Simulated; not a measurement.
# Hg4SeIn, a composed functional: a self-consistent calculation at fixed positions

Program: an electronic-structure code (development build), plane waves with its own PAW datasets. The cell is a known structure type with other elements put in, at an estimated volume. It was generated, and needn't be a real material.

## Input

Lengths are in Å, energies in eV and positions fractional. Keys for the starting density, mixing and convergence are left out.

```yaml
crystal:
  lattice:
    - [0.0, 4.246319, 4.246319]
    - [4.246319, 0.0, 4.246319]
    - [4.246319, 4.246319, 0.0]
  atoms:
    - { symbol: Hg, position: [0.625, 0.625, 0.625] }
    - { symbol: Hg, position: [0.125, 0.625, 0.625] }
    - { symbol: Hg, position: [0.625, 0.625, 0.125] }
    - { symbol: Hg, position: [0.625, 0.125, 0.625] }
    - { symbol: Se, position: [0.0, 0.0, 0.0] }
    - { symbol: In, position: [0.25, 0.25, 0.25] }
kpoints:
  mp_grid: { grid: [4, 4, 4], shift: [0.0, 0.0, 0.0] }
magnetization:
  spin_polarized: false
scf:
  occupations: { method: fermi_dirac }
  lower_state_search: "off"
hamiltonian:
  pseudopotentials: { kind: paw }
  xc: { exchange: { pbe: 0.24, b88: 0.76 }, correlation: lyp }
basis:
  ecutwfc: 420
```

## Result

- Free energy: -66408.5799 eV per cell, -11068.0967 eV per atom (its zero depends on the PAW datasets)
- Energy extrapolated to zero smearing: -66408.5104 eV per cell
- Valence electrons: 109
- k-points at the start of the run: 8
- Spin: not polarised

Electrons near each atom are the smooth valence density's integral over a sphere (radii in Å: Hg 1.40, Se 1.40, In 1.40). The spheres may overlap, only waves up to 11 Å⁻¹ are summed, and the values aren't ionic charges.

| Atom | Electrons |
|---|---|
| Hg 1 | 18.58 |
| Hg 2 | 18.58 |
| Hg 3 | 18.58 |
| Hg 4 | 18.58 |
| Se 5 | 14.76 |
| In 6 | 11.28 |

Long-wave Fourier components of the smooth valence density, as its integral over the cell times exp(-iG·r), in electrons:

| h k l | d, Å | Re | Im |
|---|---|---|---|
| 0 0 1 | 4.903 | -9.65 | 13.1 |
| 0 1 0 | 4.903 | -9.65 | 13.1 |
| 1 0 0 | 4.903 | -9.65 | 13.1 |
| 1 1 1 | 4.903 | -9.65 | -13.1 |
| 0 1 1 | 4.246 | 3.53 | 0.00 |
| 1 0 1 | 4.246 | 3.53 | 0.00 |
| 1 1 0 | 4.246 | 3.53 | 0.00 |
| 0 1 -1 | 3.003 | 18.4 | 0.00 |
| 1 0 -1 | 3.003 | 18.4 | 0.00 |
| 1 1 2 | 3.003 | 18.4 | 0.00 |
| 1 2 1 | 3.003 | 18.4 | 0.00 |
| 1 -1 0 | 3.003 | 18.4 | 0.00 |
| 2 1 1 | 3.003 | 18.4 | 0.00 |
| 0 1 2 | 2.561 | 24.9 | 21.7 |

This state isn't known to be the ground state.
